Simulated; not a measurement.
# CaHSiGa, PBE: a self-consistent calculation at fixed positions

Program: an electronic-structure code (development build), plane waves with its own PAW datasets. The cell is a crystal's, with a point defect. It was generated, and needn't be a real material.

## Input

Lengths are in Å, energies in eV and positions fractional. Keys for the starting density, mixing and convergence are left out.

```yaml
crystal:
  lattice:
    - [4.375485, 0.122634, -0.014811]
    - [-2.081538, 3.478511, 0.080328]
    - [-0.018147, 0.103169, 5.022086]
  atoms:
    - { symbol: Ca, position: [0.932608, 0.982687, 0.986241] }
    - { symbol: H, position: [0.707644, 0.382043, 0.835931] }
    - { symbol: Si, position: [0.394791, 0.722488, 0.473735] }
    - { symbol: Ga, position: [0.64947, 0.304518, 0.497043] }
kpoints:
  mp_grid: { grid: [5, 5, 4], shift: [0.0, 0.0, 0.0] }
magnetization:
  spin_polarized: false
scf:
  occupations: { method: fermi_dirac }
  lower_state_search: "off"
hamiltonian:
  pseudopotentials: { kind: paw }
  xc: pbe
basis:
  ecutwfc: 420
```

## Result

- Free energy: -6251.6758 eV per cell, -1562.9189 eV per atom (its zero depends on the PAW datasets)
- Energy extrapolated to zero smearing: -6251.6683 eV per cell
- Valence electrons: 28
- k-points at the start of the run: 51
- Spin: not polarised

Electrons near each atom are the smooth valence density's integral over a sphere (radii in Å: Ca 1.40, H 0.66, Si 1.40, Ga 1.40). The spheres may overlap, only waves up to 11 Å⁻¹ are summed, and the values aren't ionic charges.

| Atom | Electrons |
|---|---|
| Ca 1 | 8.35 |
| H 2 | 0.67 |
| Si 3 | 3.50 |
| Ga 4 | 12.39 |

Long-wave Fourier components of the smooth valence density, as its integral over the cell times exp(-iG·r), in electrons:

| h k l | d, Å | Re | Im |
|---|---|---|---|
| 0 0 1 | 5.019 | -5.61 | 0.78 |
| 1 0 0 | 3.817 | -1.73 | 10.6 |
| 1 -1 0 | 3.623 | -0.76 | -5.41 |
| 0 1 0 | 3.533 | 2.07 | -7.44 |
| 1 0 1 | 3.060 | 10.6 | -3.44 |
| 1 0 -1 | 3.017 | 12.0 | -4.54 |
| 1 -1 -1 | 2.978 | 10.2 | 7.58 |
| 0 1 1 | 2.947 | 8.68 | 7.90 |
| 1 -1 1 | 2.899 | 10.8 | 8.18 |
| 0 1 -1 | 2.834 | 7.68 | 7.66 |
| 0 0 2 | 2.509 | 13.0 | 1.86 |
| 2 -1 0 | 2.185 | 11.1 | 2.79 |
| 1 1 0 | 2.126 | 10.8 | 3.71 |
| 1 0 2 | 2.111 | -1.75 | 7.46 |

This state isn't known to be the ground state.
